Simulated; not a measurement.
# Zn3TlP4Ca2, a composed functional: a self-consistent calculation at fixed positions

Program: an electronic-structure code (development build), plane waves with its own PAW datasets. The cell is a crystal's, with a point defect. It was generated, and needn't be a real material.

## Input

Lengths are in Å, energies in eV and positions fractional. Keys for the starting density, mixing and convergence are left out.

```yaml
crystal:
  lattice:
    - [6.322164, 3.714829, -0.005863]
    - [-2.029993, 3.580777, 0.044041]
    - [-0.042241, 0.061704, 7.111744]
  atoms:
    - { symbol: Zn, position: [0.178779, 0.511973, 0.654844] }
    - { symbol: Zn, position: [0.604924, 0.058923, 0.639841] }
    - { symbol: Tl, position: [0.341976, 0.023045, 0.397202] }
    - { symbol: Zn, position: [0.863061, 0.487752, 0.3681] }
    - { symbol: P, position: [0.184356, 0.506974, 0.217034] }
    - { symbol: P, position: [0.710653, 0.063679, 0.257678] }
    - { symbol: P, position: [0.333257, 0.004553, 0.739337] }
    - { symbol: P, position: [0.832533, 0.498874, 0.765325] }
    - { symbol: Ca, position: [0.998177, 0.000334, 6.0e-06] }
    - { symbol: Ca, position: [0.514301, 0.52823, 0.000573] }
kpoints:
  mp_grid: { grid: [3, 5, 3], shift: [0.5, 0.5, 0.5] }
magnetization:
  spin_polarized: false
scf:
  occupations: { method: fermi_dirac }
  lower_state_search: "off"
hamiltonian:
  pseudopotentials: { kind: paw }
  xc: { exchange: { b88: 0.34, rpbe: 0.66 }, correlation: pbe }
total_charge: 2
basis:
  ecutwfc: 420
```

## Result

- Free energy: -28142.9134 eV per cell, -2814.2913 eV per atom (its zero depends on the PAW datasets)
- Energy extrapolated to zero smearing: -28142.8575 eV per cell
- Valence electrons: 87
- k-points at the start of the run: 23
- Spin: not polarised

Electrons near each atom are the smooth valence density's integral over a sphere (radii in Å: Zn 1.40, Tl 1.40, P 1.39, Ca 1.40). The spheres may overlap, only waves up to 11 Å⁻¹ are summed, and the values aren't ionic charges.

| Atom | Electrons |
|---|---|
| Zn 1 | 11.11 |
| Zn 2 | 11.28 |
| Tl 3 | 11.37 |
| Zn 4 | 11.12 |
| P 5 | 4.35 |
| P 6 | 4.37 |
| P 7 | 4.77 |
| P 8 | 4.22 |
| Ca 9 | 8.37 |
| Ca 10 | 8.33 |

Long-wave Fourier components of the smooth valence density, as its integral over the cell times exp(-iG·r), in electrons:

| h k l | d, Å | Re | Im |
|---|---|---|---|
| 1 0 0 | 7.332 | -2.24 | -3.16 |
| 0 0 1 | 7.111 | -11.7 | 2.66 |
| 1 0 -1 | 5.109 | -0.52 | 7.87 |
| 1 0 1 | 5.100 | 6.97 | -1.61 |
| 0 1 0 | 4.115 | -1.50 | -4.75 |
| 2 0 0 | 3.666 | -1.93 | 0.93 |
| 1 1 0 | 3.612 | -9.33 | 1.76 |
| 0 1 1 | 3.595 | -1.59 | 5.45 |
| 1 -1 0 | 3.565 | -15.4 | -2.73 |
| 0 0 2 | 3.555 | -0.45 | -1.25 |
| 0 1 -1 | 3.529 | -1.49 | 3.14 |
| 2 0 -1 | 3.261 | -0.04 | -4.32 |
| 2 0 1 | 3.256 | 33.0 | -2.16 |
| 1 1 1 | 3.244 | 10.1 | -2.42 |

This state isn't known to be the ground state.
